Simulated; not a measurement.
# Te4InNAg2, Hartree-Fock: a self-consistent calculation at fixed positions

Program: an electronic-structure code (development build), plane waves with its own PAW datasets. The cell is a crystal's, with a point defect. It was generated, and needn't be a real material.

## Input

Lengths are in Å, energies in eV and positions fractional. Keys for the starting density, mixing and convergence are left out.

```yaml
crystal:
  lattice:
    - [0.008268, 6.095896, 0.014355]
    - [6.034932, 0.008268, -0.004717]
    - [3.026224, 3.03801, -5.905199]
  atoms:
    - { symbol: Te, position: [0.385921, 0.378593, 0.752359] }
    - { symbol: Te, position: [0.636328, 0.115207, 0.241511] }
    - { symbol: Te, position: [0.866413, 0.886328, 0.758644] }
    - { symbol: Te, position: [0.120555, 0.618325, 0.25767] }
    - { symbol: In, position: [0.496629, 0.502257, 0.015557] }
    - { symbol: "N", position: [0.253777, 0.741061, 0.49605] }
    - { symbol: Ag, position: [0.001908, 0.990363, 0.993439] }
    - { symbol: Ag, position: [0.751833, 0.257197, 0.489491] }
kpoints:
  mp_grid: { grid: [2, 2, 2], shift: [0, 0, 0] }
magnetization:
  spin_polarized: false
scf:
  occupations: { method: fermi_dirac }
hamiltonian:
  pseudopotentials: { kind: paw }
  xc: hf
basis:
  ecutwfc: 420
```

## Result

The hybrid ran on the mesh above. Its free energy and density were then corrected to a 4×4×3 mesh, by adding the change that a PBE run showed between the two meshes.

- Free energy: -48647.7482 eV per cell, -6080.9685 eV per atom (its zero depends on the PAW datasets)
- Valence electrons: 120
- k-points at the start of the run: 8
- Spin: not polarised

Electrons near each atom are the smooth valence density's integral over a sphere (radii in Å: Te 1.40, In 1.40, N 1.02, Ag 1.40). The spheres may overlap, only waves up to 11 Å⁻¹ are summed, and the values aren't ionic charges.

| Atom | Electrons |
|---|---|
| Te 1 | 14.13 |
| Te 2 | 14.18 |
| Te 3 | 14.24 |
| Te 4 | 14.21 |
| In 5 | 11.69 |
| N 6 | 4.20 |
| Ag 7 | 18.44 |
| Ag 8 | 18.40 |

Long-wave Fourier components of the smooth valence density, as its integral over the cell times exp(-iG·r), in electrons:

| h k l | d, Å | Re | Im |
|---|---|---|---|
| 0 0 1 | 5.910 | 7.34 | -1.52 |
| 1 0 0 | 5.428 | 5.95 | 13.9 |
| 1 0 1 | 5.407 | 6.07 | -11.5 |
| 0 1 1 | 5.378 | 8.01 | 14.7 |
| 0 1 0 | 5.371 | 5.66 | -11.2 |
| 1 1 1 | 4.295 | 5.56 | 3.03 |
| 1 -1 0 | 4.283 | 5.58 | 1.69 |
| 1 1 0 | 3.478 | 40.5 | 42.1 |
| 1 -1 -1 | 3.475 | 39.8 | -42.9 |
| 1 1 2 | 3.470 | 37.8 | -40.3 |
| 1 -1 1 | 3.461 | 41.2 | 42.1 |
| 1 0 -1 | 3.316 | 4.36 | -9.22 |
| 1 0 2 | 3.302 | 5.02 | 12.8 |
| 0 1 2 | 3.301 | 4.03 | -7.20 |

This state isn't known to be the ground state.
